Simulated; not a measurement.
# Sn3Rh3Ho3, PBE: a self-consistent calculation at fixed positions

Program: an electronic-structure code (development build), plane waves with its own PAW datasets. The cell matches entry 7222596 of the Crystallography Open Database, at 1.026 times its volume per atom.

## Input

Lengths are in Å, energies in eV and positions fractional. Keys for the starting density, mixing and convergence are left out.

```yaml
crystal:
  lattice:
    - [3.805388, 6.591124, 0.0]
    - [-3.805388, 6.591124, 0.0]
    - [0.0, 0.0, 3.803875]
  atoms:
    - { symbol: Sn, position: [0.73784, 0.26216, 0.5] }
    - { symbol: Sn, position: [0.26216, 0.0, 0.5] }
    - { symbol: Sn, position: [0.0, 0.73784, 0.5] }
    - { symbol: Rh, position: [0.0, 0.0, 0.0] }
    - { symbol: Ho, position: [0.40395, 0.59605, 0.0] }
    - { symbol: Ho, position: [0.59605, 0.0, 0.0] }
    - { symbol: Ho, position: [0.0, 0.40395, 0.0] }
    - { symbol: Rh, position: [0.3333, 0.3334, 0.5] }
    - { symbol: Rh, position: [0.6667, 0.6666, 0.5] }
kpoints:
  mp_grid: { grid: [3, 3, 5], shift: [0.0, 0.0, 0.5] }
magnetization:
  spin_polarized: false
scf:
  occupations: { method: fermi_dirac }
  lower_state_search: "off"
hamiltonian:
  pseudopotentials: { kind: paw }
  xc: pbe
basis:
  ecutwfc: 420
```

## Result

- Free energy: -71239.4023 eV per cell, -7915.4891 eV per atom (its zero depends on the PAW datasets)
- Energy extrapolated to zero smearing: -71238.3691 eV per cell
- Valence electrons: 156
- k-points at the start of the run: 12
- Spin: not polarised

Electrons near each atom are the smooth valence density's integral over a sphere (radii in Å: Sn 1.40, Rh 1.40, Ho 1.40). The spheres may overlap, only waves up to 11 Å⁻¹ are summed, and the values aren't ionic charges.

| Atom | Electrons |
|---|---|
| Sn 1 | 12.37 |
| Sn 2 | 12.37 |
| Sn 3 | 12.37 |
| Rh 4 | 16.37 |
| Ho 5 | 19.00 |
| Ho 6 | 19.00 |
| Ho 7 | 19.00 |
| Rh 8 | 16.25 |
| Rh 9 | 16.25 |

Long-wave Fourier components of the smooth valence density, as its integral over the cell times exp(-iG·r), in electrons:

| h k l | d, Å | Re | Im |
|---|---|---|---|
| 0 1 0 | 6.591 | -1.80 | 0.00 |
| 1 0 0 | 6.591 | -1.78 | 0.00 |
| 1 1 0 | 6.591 | -1.78 | 0.00 |
| 1 -1 0 | 3.805 | 6.82 | 11.4 |
| 1 2 0 | 3.805 | 6.82 | 11.4 |
| 2 1 0 | 3.805 | 6.82 | -11.4 |
| 0 0 1 | 3.804 | 4.87 | 0.00 |
| 0 2 0 | 3.296 | 16.1 | 0.00 |
| 2 0 0 | 3.296 | 16.1 | 0.00 |
| 2 2 0 | 3.296 | 16.1 | 0.00 |
| 0 1 1 | 3.295 | 6.43 | 0.00 |
| 0 1 -1 | 3.295 | 6.43 | 0.00 |
| 1 0 1 | 3.295 | 6.41 | 0.00 |
| 1 0 -1 | 3.295 | 6.41 | 0.00 |

This state isn't known to be the ground state.
